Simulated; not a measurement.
# RbCaCu4O8, r2SCAN: a self-consistent calculation at fixed positions

Program: an electronic-structure code (development build), plane waves with its own PAW datasets. The cell is a known structure type with other elements put in, at an estimated volume. It was generated, and needn't be a real material.

## Input

Lengths are in Å, energies in eV and positions fractional. Keys for the starting density, mixing and convergence are left out.

```yaml
crystal:
  lattice:
    - [5.50990462, 0.0, 0.0]
    - [-2.75495281, 4.77171805, 0.0]
    - [0.0, 0.0, 7.84960222]
  atoms:
    - { symbol: Rb, position: [0.0, 0.0, 0.0] }
    - { symbol: Ca, position: [0.0, 0.0, 0.5] }
    - { symbol: Cu, position: [0.3333, 0.6667, 0.2364] }
    - { symbol: Cu, position: [0.3333, 0.6667, 0.7636] }
    - { symbol: Cu, position: [0.6667, 0.3333, 0.7636] }
    - { symbol: Cu, position: [0.6667, 0.3333, 0.2364] }
    - { symbol: O, position: [0.3333, 0.6667, 0.0] }
    - { symbol: O, position: [0.6667, 0.3333, 0.0] }
    - { symbol: O, position: [0.3297, 0.0, 0.3092] }
    - { symbol: O, position: [0.0, 0.3297, 0.3092] }
    - { symbol: O, position: [0.6703, 0.6703, 0.3092] }
    - { symbol: O, position: [0.0, 0.6703, 0.6908] }
    - { symbol: O, position: [0.6703, 0.0, 0.6908] }
    - { symbol: O, position: [0.3297, 0.3297, 0.6908] }
kpoints:
  mp_grid: { grid: [4, 4, 3], shift: [0.0, 0.0, 0.0] }
magnetization:
  spin_polarized: false
scf:
  occupations: { method: gaussian, width: 0.0595 }
  lower_state_search: "off"
hamiltonian:
  pseudopotentials: { kind: paw }
  xc: r2scan
basis:
  ecutwfc: 500
```

## Result

- Free energy: -36162.9546 eV per cell, -2583.0682 eV per atom (its zero depends on the PAW datasets)
- Energy extrapolated to zero smearing: -36162.9346 eV per cell
- Valence electrons: 143
- k-points at the start of the run: 17
- Spin: not polarised

Electrons near each atom are the smooth valence density's integral over a sphere (radii in Å: Rb 1.40, Ca 1.40, Cu 1.40, O 0.95). The spheres may overlap, only waves up to 11 Å⁻¹ are summed, and the values aren't ionic charges.

| Atom | Electrons |
|---|---|
| Rb 1 | 7.54 |
| Ca 2 | 8.59 |
| Cu 3 | 19.09 |
| Cu 4 | 19.09 |
| Cu 5 | 19.09 |
| Cu 6 | 19.09 |
| O 7 | 5.54 |
| O 8 | 5.54 |
| O 9 | 5.56 |
| O 10 | 5.56 |
| O 11 | 5.56 |
| O 12 | 5.56 |
| O 13 | 5.56 |
| O 14 | 5.56 |

Long-wave Fourier components of the smooth valence density, as its integral over the cell times exp(-iG·r), in electrons:

| h k l | d, Å | Re | Im |
|---|---|---|---|
| 0 0 1 | 7.850 | 4.05 | 0.00 |
| 1 -1 0 | 4.772 | -24.4 | 0.00 |
| 0 1 0 | 4.772 | -24.4 | 0.00 |
| 1 0 0 | 4.772 | -24.4 | 0.00 |
| 1 -1 1 | 4.077 | -9.28 | 0.00 |
| 1 -1 -1 | 4.077 | -9.28 | 0.00 |
| 0 1 1 | 4.077 | -9.27 | 0.00 |
| 0 1 -1 | 4.077 | -9.27 | 0.00 |
| 1 0 1 | 4.077 | -9.27 | 0.00 |
| 1 0 -1 | 4.077 | -9.27 | 0.00 |
| 0 0 2 | 3.925 | -62.3 | 0.00 |
| 1 -1 2 | 3.031 | 33.5 | 0.00 |
| 1 -1 -2 | 3.031 | 33.5 | 0.00 |
| 0 1 2 | 3.031 | 33.5 | 0.00 |

This state isn't known to be the ground state.
